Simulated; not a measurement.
# Si4O2N4, a composed functional: a self-consistent calculation at fixed positions

Program: an electronic-structure code (development build), plane waves with its own PAW datasets. The cell matches entry 1001781 of the Crystallography Open Database, at 1.003 times its volume per atom.

## Input

Lengths are in Å, energies in eV and positions fractional. Keys for the starting density, mixing and convergence are left out.

```yaml
crystal:
  lattice:
    - [4.44578885, 2.76335502, 0.0]
    - [4.44578885, -2.76335502, 0.0]
    - [0.0, 0.0, -4.87715648]
  atoms:
    - { symbol: Si, position: [0.33, 0.032, 0.729] }
    - { symbol: Si, position: [0.67, 0.968, 0.229] }
    - { symbol: Si, position: [0.968, 0.67, 0.729] }
    - { symbol: Si, position: [0.032, 0.33, 0.229] }
    - { symbol: O, position: [0.204, 0.796, 0.77] }
    - { symbol: O, position: [0.796, 0.204, 0.27] }
    - { symbol: "N", position: [0.3465, 0.0931, 0.374] }
    - { symbol: "N", position: [0.6535, 0.9069, 0.874] }
    - { symbol: "N", position: [0.9069, 0.6535, 0.374] }
    - { symbol: "N", position: [0.0931, 0.3465, 0.874] }
kpoints:
  mp_grid: { grid: [4, 4, 4], shift: [0.5, 0.5, 0.5] }
magnetization:
  spin_polarized: false
scf:
  occupations: { method: fermi_dirac }
hamiltonian:
  pseudopotentials: { kind: paw }
  xc:
    exchange: { pbe: { weight: 1.0, kappa: 0.976, mu: 0.1456 } }
    correlation: lda
basis:
  ecutwfc: 420
```

## Result

- Free energy: -5246.3025 eV per cell, -524.6303 eV per atom (its zero depends on the PAW datasets)
- Energy extrapolated to zero smearing: -5246.3025 eV per cell
- Valence electrons: 48
- k-points at the start of the run: 12
- Spin: not polarised

Electrons near each atom are the smooth valence density's integral over a sphere (radii in Å: Si 1.40, O 0.95, N 1.02). The spheres may overlap, only waves up to 11 Å⁻¹ are summed, and the values aren't ionic charges.

| Atom | Electrons |
|---|---|
| Si 1 | 6.06 |
| Si 2 | 6.06 |
| Si 3 | 6.06 |
| Si 4 | 6.06 |
| O 5 | 5.96 |
| O 6 | 5.96 |
| N 7 | 5.41 |
| N 8 | 5.41 |
| N 9 | 5.41 |
| N 10 | 5.41 |

Long-wave Fourier components of the smooth valence density, as its integral over the cell times exp(-iG·r), in electrons:

| h k l | d, Å | Re | Im |
|---|---|---|---|
| 0 1 0 | 4.694 | 7.49 | 0.00 |
| 1 0 0 | 4.694 | 7.49 | 0.00 |
| 1 1 0 | 4.446 | -10.5 | 0.00 |
| 0 1 1 | 3.382 | -9.36 | -0.56 |
| 0 1 -1 | 3.382 | 9.36 | -0.56 |
| 1 0 1 | 3.382 | 9.36 | 0.56 |
| 1 0 -1 | 3.382 | -9.36 | 0.56 |
| 1 -1 0 | 2.763 | -8.37 | 0.00 |
| 1 2 0 | 2.612 | -3.73 | 0.00 |
| 2 1 0 | 2.612 | -3.73 | 0.00 |
| 0 0 2 | 2.439 | -9.53 | 13.5 |
| 1 -1 1 | 2.404 | -2.53 | 8.04 |
| 1 -1 -1 | 2.404 | 2.53 | 8.04 |
| 0 2 0 | 2.347 | -5.79 | 0.00 |

This state isn't known to be the ground state.
